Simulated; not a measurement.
# P4Nb3AlZr4, r2SCAN: a self-consistent calculation at fixed positions

Program: an electronic-structure code (development build), plane waves with its own PAW datasets. The cell is a crystal's, with a point defect. It was generated, and needn't be a real material.

## Input

Lengths are in Å, energies in eV and positions fractional. Keys for the starting density, mixing and convergence are left out.

```yaml
crystal:
  lattice:
    - [7.264643, 0.251641, -0.077644]
    - [0.130482, 3.65799, -0.040718]
    - [-0.094003, -0.095072, 8.213513]
  atoms:
    - { symbol: P, position: [0.2488, 0.240167, 0.658516] }
    - { symbol: P, position: [0.20644, 0.705046, 0.130998] }
    - { symbol: P, position: [0.7807, 0.191074, 0.827525] }
    - { symbol: P, position: [0.750486, 0.757305, 0.37331] }
    - { symbol: Nb, position: [0.108633, 0.2882, 0.93584] }
    - { symbol: Nb, position: [0.360824, 0.798035, 0.461779] }
    - { symbol: Nb, position: [0.652346, 0.178767, 0.553112] }
    - { symbol: Al, position: [0.848711, 0.770442, 0.07164] }
    - { symbol: Zr, position: [0.006827, 0.297372, 0.330246] }
    - { symbol: Zr, position: [0.462991, 0.79671, 0.830794] }
    - { symbol: Zr, position: [0.511393, 0.226457, 0.183981] }
    - { symbol: Zr, position: [0.963536, 0.745198, 0.660392] }
kpoints:
  mp_grid: { grid: [3, 5, 3], shift: [0.5, 0.5, 0.5] }
magnetization:
  spin_polarized: false
scf:
  occupations: { method: fermi_dirac, width: 0.0304 }
  lower_state_search: "off"
hamiltonian:
  pseudopotentials: { kind: paw }
  xc: r2scan
basis:
  ecutwfc: 500
```

## Result

- Free energy: -34056.6829 eV per cell, -2838.0569 eV per atom (its zero depends on the PAW datasets)
- Energy extrapolated to zero smearing: -34056.6716 eV per cell
- Valence electrons: 110
- k-points at the start of the run: 23
- Spin: not polarised

Electrons near each atom are the smooth valence density's integral over a sphere (radii in Å: P 1.39, Nb 1.40, Al 1.40, Zr 1.40). The spheres may overlap, only waves up to 11 Å⁻¹ are summed, and the values aren't ionic charges.

| Atom | Electrons |
|---|---|
| P 1 | 4.98 |
| P 2 | 4.83 |
| P 3 | 4.94 |
| P 4 | 5.19 |
| Nb 5 | 11.58 |
| Nb 6 | 11.41 |
| Nb 7 | 11.78 |
| Al 8 | 2.16 |
| Zr 9 | 10.10 |
| Zr 10 | 9.95 |
| Zr 11 | 9.91 |
| Zr 12 | 10.22 |

Long-wave Fourier components of the smooth valence density, as its integral over the cell times exp(-iG·r), in electrons:

| h k l | d, Å | Re | Im |
|---|---|---|---|
| 0 0 1 | 8.211 | -11.4 | 5.09 |
| 1 0 0 | 7.250 | -1.67 | -4.45 |
| 1 0 -1 | 5.492 | 5.25 | -10.5 |
| 1 0 1 | 5.379 | 2.80 | -5.73 |
| 0 0 2 | 4.105 | 1.82 | 4.28 |
| 0 1 0 | 3.651 | 5.62 | -6.50 |
| 2 0 0 | 3.625 | 14.8 | -2.31 |
| 1 0 -2 | 3.605 | -8.07 | -7.11 |
| 1 0 2 | 3.541 | 3.44 | -0.09 |
| 0 1 -1 | 3.363 | 3.96 | -10.1 |
| 1 1 0 | 3.356 | -4.20 | -2.06 |
| 2 0 -1 | 3.342 | 5.21 | -5.20 |
| 0 1 1 | 3.309 | -13.5 | -3.17 |
| 2 0 1 | 3.291 | 3.94 | -9.41 |

This state isn't known to be the ground state.
